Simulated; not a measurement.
# Tb2Ga2, r2SCAN: a self-consistent calculation at fixed positions

Program: an electronic-structure code (development build), plane waves with its own PAW datasets. The cell matches entry 1523362 of the Crystallography Open Database, at 0.994 times its volume per atom.

## Input

Lengths are in Å, energies in eV and positions fractional. Keys for the starting density, mixing and convergence are left out.

```yaml
crystal:
  lattice:
    - [2.16038659, 5.43838656, 0.0]
    - [2.16038659, -5.43838656, 0.0]
    - [0.0, 0.0, -4.08128459]
  atoms:
    - { symbol: Tb, position: [0.141, 0.859, 0.75], spin: 6.0 }
    - { symbol: Tb, position: [0.859, 0.141, 0.25], spin: 6.0 }
    - { symbol: Ga, position: [0.426, 0.574, 0.75] }
    - { symbol: Ga, position: [0.574, 0.426, 0.25] }
kpoints:
  mp_grid: { grid: [5, 5, 5], shift: [0.5, 0.5, 0.5] }
magnetization:
  spin_polarized: true
scf:
  occupations: { method: methfessel_paxton, width: 0.0118 }
hamiltonian:
  pseudopotentials: { kind: paw }
  xc: r2scan
basis:
  ecutwfc: 500
```

## Result

- Free energy: -27497.2723 eV per cell, -6874.3181 eV per atom (its zero depends on the PAW datasets)
- Energy extrapolated to zero smearing: -27497.2723 eV per cell
- Valence electrons: 64
- k-points at the start of the run: 27
- Spin: collinear
- Total spin moment of the cell: about 13.1 μB

Electrons near each atom are the smooth valence density's integral over a sphere (radii in Å: Tb 1.40, Ga 1.40). The spheres may overlap, only waves up to 11 Å⁻¹ are summed, and the values aren't ionic charges. The spin moments are the program's own, from other spheres that don't overlap.

| Atom | Electrons | Spin moment, μB |
|---|---|---|
| Tb 1 | 16.69 | 6.17 |
| Tb 2 | 16.69 | 6.17 |
| Ga 3 | 12.26 | -0.03 |
| Ga 4 | 12.26 | -0.03 |

Long-wave Fourier components of the smooth valence density, as its integral over the cell times exp(-iG·r), in electrons:

| h k l | d, Å | Re | Im |
|---|---|---|---|
| 1 -1 0 | 5.438 | 7.47 | 0.00 |
| 0 1 0 | 4.016 | -1.18 | 0.00 |
| 1 0 0 | 4.016 | -1.18 | 0.00 |
| 1 -1 1 | 3.264 | 8.48 | 0.00 |
| 1 -1 -1 | 3.264 | -8.48 | 0.00 |
| 0 1 1 | 2.862 | -25.1 | 0.00 |
| 0 1 -1 | 2.862 | 25.1 | 0.00 |
| 1 0 1 | 2.862 | 25.1 | 0.00 |
| 1 0 -1 | 2.862 | -25.1 | 0.00 |
| 1 -2 0 | 2.777 | -22.0 | 0.00 |
| 2 -1 0 | 2.777 | -22.0 | 0.00 |
| 2 -2 0 | 2.719 | -24.5 | 0.00 |
| 1 -2 1 | 2.296 | 23.4 | 0.00 |
| 1 -2 -1 | 2.296 | -23.4 | 0.00 |

This state isn't known to be the ground state. An open f shell has many self-consistent states, and a run often ends in a higher one.
